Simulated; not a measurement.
# Tl4Bi2O8, a composed functional: a self-consistent calculation at fixed positions

Program: an electronic-structure code (development build), plane waves with its own PAW datasets. The cell is a known structure type with other elements put in, then strained and with its atoms displaced. It was generated, and needn't be a real material.

## Input

Lengths are in Å, energies in eV and positions fractional. Keys for the starting density, mixing and convergence are left out.

```yaml
crystal:
  lattice:
    - [5.658126, 3.347188, -0.13779]
    - [5.732374, -3.469415, -0.144231]
    - [0.373377, -0.009771, -8.698547]
  atoms:
    - { symbol: Tl, position: [0.963514, 0.025642, 0.999999] }
    - { symbol: Tl, position: [0.05376, 0.980852, 0.492198] }
    - { symbol: Tl, position: [0.392312, 0.286194, 0.82477] }
    - { symbol: Tl, position: [0.690952, 0.673275, 0.182909] }
    - { symbol: Bi, position: [0.743356, 0.637676, 0.688128] }
    - { symbol: Bi, position: [0.385223, 0.305721, 0.292035] }
    - { symbol: O, position: [0.640404, 0.734622, 0.500164] }
    - { symbol: O, position: [0.261231, 0.347319, 0.526806] }
    - { symbol: O, position: [0.794974, 0.304627, 0.722906] }
    - { symbol: O, position: [0.688129, 0.183237, 0.249566] }
    - { symbol: O, position: [0.919118, 0.712822, 0.768872] }
    - { symbol: O, position: [0.257248, 0.131512, 0.215915] }
    - { symbol: O, position: [0.381636, 0.751793, 0.816151] }
    - { symbol: O, position: [0.231047, 0.622496, 0.212105] }
kpoints:
  mp_grid: { grid: [3, 3, 2], shift: [0.5, 0.5, 0.0] }
magnetization:
  spin_polarized: false
scf:
  occupations: { method: fermi_dirac }
  lower_state_search: "off"
hamiltonian:
  pseudopotentials: { kind: paw }
  xc: { exchange: { rpbe: 0.29, b88: 0.71 }, correlation: pbe }
total_charge: 2
basis:
  ecutwfc: 420
```

## Result

- Free energy: -75319.3354 eV per cell, -5379.9525 eV per atom (its zero depends on the PAW datasets)
- Energy extrapolated to zero smearing: -75319.0333 eV per cell
- Valence electrons: 128
- k-points at the start of the run: 10
- Spin: not polarised

Electrons near each atom are the smooth valence density's integral over a sphere (radii in Å: Tl 1.40, Bi 1.40, O 0.95). The spheres may overlap, only waves up to 11 Å⁻¹ are summed, and the values aren't ionic charges.

| Atom | Electrons |
|---|---|
| Tl 1 | 10.95 |
| Tl 2 | 10.94 |
| Tl 3 | 10.99 |
| Tl 4 | 11.00 |
| Bi 5 | 14.09 |
| Bi 6 | 13.66 |
| O 7 | 5.69 |
| O 8 | 5.37 |
| O 9 | 5.41 |
| O 10 | 5.69 |
| O 11 | 5.85 |
| O 12 | 5.55 |
| O 13 | 5.27 |
| O 14 | 5.47 |

Long-wave Fourier components of the smooth valence density, as its integral over the cell times exp(-iG·r), in electrons:

| h k l | d, Å | Re | Im |
|---|---|---|---|
| 0 0 1 | 8.687 | -5.44 | -0.74 |
| 0 1 0 | 5.901 | -3.11 | -2.00 |
| 1 0 0 | 5.790 | -4.66 | 3.21 |
| 1 1 0 | 5.683 | -4.61 | 4.16 |
| 0 1 1 | 4.965 | -6.61 | -8.23 |
| 1 1 1 | 4.910 | 17.2 | 2.51 |
| 1 0 1 | 4.894 | -12.3 | 8.58 |
| 0 1 -1 | 4.802 | 15.4 | 5.51 |
| 1 0 -1 | 4.745 | 13.0 | -6.96 |
| 1 1 -1 | 4.615 | -1.15 | 5.52 |
| 0 0 2 | 4.343 | -27.8 | -3.62 |
| 1 1 2 | 3.569 | 0.09 | -0.90 |
| 0 1 2 | 3.560 | 37.1 | 10.5 |
| 1 0 2 | 3.532 | 38.7 | -12.6 |

This state isn't known to be the ground state.
